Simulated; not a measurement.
# PbBa2, a composed functional: a self-consistent calculation at fixed positions

Program: an electronic-structure code (development build), plane waves with its own PAW datasets. The cell is a known structure type with other elements put in, then strained and with its atoms displaced. It was generated, and needn't be a real material.

## Input

Lengths are in Å, energies in eV and positions fractional. Keys for the starting density, mixing and convergence are left out.

```yaml
crystal:
  lattice:
    - [0.061786, 4.437024, -0.054044]
    - [4.507528, 0.061786, 0.007062]
    - [2.272094, 2.345551, -7.986647]
  atoms:
    - { symbol: Pb, position: [0.048332, 0.015053, 0.991436] }
    - { symbol: Ba, position: [0.350445, 0.391662, 0.261261] }
    - { symbol: Ba, position: [0.660548, 0.692881, 0.722511] }
kpoints:
  mp_grid: { grid: [4, 4, 3], shift: [0.5, 0.0, 0.0] }
magnetization:
  spin_polarized: false
scf:
  occupations: { method: methfessel_paxton, width: 0.0972 }
  lower_state_search: "off"
hamiltonian:
  pseudopotentials: { kind: paw }
  xc: { exchange: { slater: 0.82, rpw86: 0.18 }, correlation: lda }
basis:
  ecutwfc: 420
```

## Result

- Free energy: -23354.1417 eV per cell, -7784.7139 eV per atom (its zero depends on the PAW datasets)
- Energy extrapolated to zero smearing: -23354.1415 eV per cell
- Valence electrons: 34
- k-points at the start of the run: 24
- Spin: not polarised

Electrons near each atom are the smooth valence density's integral over a sphere (radii in Å: Pb 1.40, Ba 1.40). The spheres may overlap, only waves up to 11 Å⁻¹ are summed, and the values aren't ionic charges.

| Atom | Electrons |
|---|---|
| Pb 1 | 12.04 |
| Ba 2 | 7.32 |
| Ba 3 | 7.32 |

Long-wave Fourier components of the smooth valence density, as its integral over the cell times exp(-iG·r), in electrons:

| h k l | d, Å | Re | Im |
|---|---|---|---|
| 0 0 1 | 7.961 | 10.8 | 0.59 |
| 0 1 0 | 4.340 | 3.85 | 0.75 |
| 0 1 1 | 4.332 | 2.18 | 1.33 |
| 1 0 1 | 4.299 | 1.52 | -2.66 |
| 1 0 0 | 4.246 | 3.47 | -2.80 |
| 0 0 2 | 3.981 | -0.38 | 0.02 |
| 1 0 2 | 3.445 | 14.6 | -1.25 |
| 0 1 -1 | 3.441 | 15.4 | -3.54 |
| 0 1 2 | 3.429 | 14.8 | -0.92 |
| 1 0 -1 | 3.363 | 15.1 | -3.57 |
| 1 1 1 | 3.205 | 14.8 | -4.54 |
| 1 -1 0 | 3.118 | 14.7 | 0.06 |
| 1 1 2 | 2.989 | 7.71 | -2.24 |
| 1 1 0 | 2.958 | 4.47 | -2.13 |

This state isn't known to be the ground state.
